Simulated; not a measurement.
# Tm2Mg2, LDA with spin-orbit coupling: a self-consistent calculation at fixed positions

Program: an electronic-structure code (development build), plane waves with its own PAW datasets. The cell matches entry 1522292 of the Crystallography Open Database, at 1.006 times its volume per atom.

## Input

Lengths are in Å, energies in eV and positions fractional. Keys for the starting density, mixing and convergence are left out.

```yaml
crystal:
  lattice:
    - [3.71421113, 3.71421113, 0.0]
    - [3.71421113, -3.71421113, 0.0]
    - [0.0, 0.0, 3.71421113]
  atoms:
    - { symbol: Tm, position: [0.0, 0.5, 0.5], spin: 2, spin_axis: [0.70711, 0.70711, 0.0] }
    - { symbol: Tm, position: [0.5, 0.0, 0.5], spin: 2, spin_axis: [0.70711, 0.70711, 0.0] }
    - { symbol: Mg, position: [0.0, 0.0, 0.0] }
    - { symbol: Mg, position: [0.5, 0.5, 0.0] }
kpoints:
  mp_grid: { grid: [4, 4, 5], shift: [0.5, 0.5, 0.0] }
magnetization:
  noncollinear: true
  spin_orbit: true
scf:
  occupations: { method: fermi_dirac }
hamiltonian:
  pseudopotentials: { kind: paw_fr }
  xc: lda
basis:
  ecutwfc: 420
```

## Result

- Free energy: -29197.5425 eV per cell, -7299.3856 eV per atom (its zero depends on the PAW datasets)
- Energy extrapolated to zero smearing: -29197.2566 eV per cell
- Valence electrons: 66
- k-points at the start of the run: 12
- Spin: spinor wavefunctions
- Total spin moment of the cell: about (1.5, 1.5, 0.0) μB

Electrons near each atom are the smooth valence density's integral over a sphere (radii in Å: Tm 1.40, Mg 1.40). The spheres may overlap, only waves up to 11 Å⁻¹ are summed, and the values aren't ionic charges. The spin moments are the program's own, under a smooth weight round each atom that overlaps its neighbours', so an atom can show some of a neighbour's spin and they needn't add up to the total.

| Atom | Electrons | Spin moment (x, y, z), μB |
|---|---|---|
| Tm 1 | 20.91 | 0.74, 0.74, 0.00 |
| Tm 2 | 20.91 | 0.74, 0.74, 0.00 |
| Mg 3 | 9.05 | 0.00, 0.00, 0.00 |
| Mg 4 | 9.05 | 0.00, 0.00, 0.00 |

Long-wave Fourier components of the smooth valence density, as its integral over the cell times exp(-iG·r), in electrons:

| h k l | d, Å | Re | Im |
|---|---|---|---|
| 1 -1 0 | 3.714 | -19.5 | 0.00 |
| 0 0 1 | 3.714 | -19.5 | 0.00 |
| 1 1 0 | 3.714 | -19.5 | 0.00 |
| 0 2 0 | 2.626 | 42.3 | 0.00 |
| 1 1 1 | 2.626 | 42.3 | 0.00 |
| 1 1 -1 | 2.626 | 42.3 | 0.00 |
| 1 -1 1 | 2.626 | 42.3 | 0.00 |
| 1 -1 -1 | 2.626 | 42.3 | 0.00 |
| 2 0 0 | 2.626 | 42.3 | 0.00 |
| 0 2 1 | 2.144 | -13.0 | 0.00 |
| 0 2 -1 | 2.144 | -13.0 | 0.00 |
| 2 0 1 | 2.144 | -13.0 | 0.00 |
| 2 0 -1 | 2.144 | -13.0 | 0.00 |
| 2 -2 0 | 1.857 | 32.6 | 0.00 |

This state isn't known to be the ground state. An open f shell has many self-consistent states, and a run often ends in a higher one.
